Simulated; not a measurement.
# Ga2Ca2, a composed functional: a self-consistent calculation at fixed positions

Program: an electronic-structure code (development build), plane waves with its own PAW datasets. The cell is a known structure type with other elements put in, at an estimated volume, with no exact symmetry. It was generated, and needn't be a real material.

## Input

Lengths are in Å, energies in eV and positions fractional. Keys for the starting density, mixing and convergence are left out.

```yaml
crystal:
  lattice:
    - [4.60702216, -0.05162062, -0.04296691]
    - [2.36419663, -5.44268058, 0.01539007]
    - [0.03762608, 0.02746725, -4.09186161]
  atoms:
    - { symbol: Ga, position: [0.34336, 0.2107, 0.788777] }
    - { symbol: Ga, position: [0.522119, 0.877166, 0.239177] }
    - { symbol: Ca, position: [0.127113, 0.741008, 0.722631] }
    - { symbol: Ca, position: [0.831892, 0.298973, 0.301072] }
kpoints:
  mp_grid: { grid: [4, 4, 5], shift: [0.5, 0.5, 0.5] }
magnetization:
  spin_polarized: false
scf:
  occupations: { method: fermi_dirac }
  lower_state_search: "off"
hamiltonian:
  pseudopotentials: { kind: paw }
  xc: { exchange: { pbe: 0.11, rpbe: 0.89 }, correlation: lyp }
basis:
  ecutwfc: 420
```

## Result

- Free energy: -11221.2859 eV per cell, -2805.3215 eV per atom (its zero depends on the PAW datasets)
- Energy extrapolated to zero smearing: -11221.2268 eV per cell
- Valence electrons: 46
- k-points at the start of the run: 40
- Spin: not polarised

Electrons near each atom are the smooth valence density's integral over a sphere (radii in Å: Ga 1.40, Ca 1.40). The spheres may overlap, only waves up to 11 Å⁻¹ are summed, and the values aren't ionic charges.

| Atom | Electrons |
|---|---|
| Ga 1 | 12.06 |
| Ga 2 | 12.03 |
| Ca 3 | 8.46 |
| Ca 4 | 8.47 |

Long-wave Fourier components of the smooth valence density, as its integral over the cell times exp(-iG·r), in electrons:

| h k l | d, Å | Re | Im |
|---|---|---|---|
| 0 1 0 | 5.415 | 8.17 | -2.78 |
| 1 1 0 | 4.273 | -9.05 | -2.76 |
| 1 0 0 | 4.204 | -8.00 | -6.33 |
| 0 0 1 | 4.091 | -0.10 | -0.03 |
| 0 1 -1 | 3.286 | -2.71 | 2.19 |
| 0 1 1 | 3.243 | 6.06 | -4.21 |
| 1 1 1 | 2.973 | -20.6 | 0.04 |
| 1 0 1 | 2.966 | 13.8 | 2.76 |
| 1 1 -1 | 2.938 | 11.7 | 1.86 |
| 1 0 -1 | 2.900 | -20.1 | -7.78 |
| 1 2 0 | 2.873 | -9.63 | 1.17 |
| 1 -1 0 | 2.811 | -8.62 | -1.94 |
| 0 2 0 | 2.708 | -16.7 | 6.94 |
| 1 2 1 | 2.352 | -17.8 | 3.86 |

This state isn't known to be the ground state.
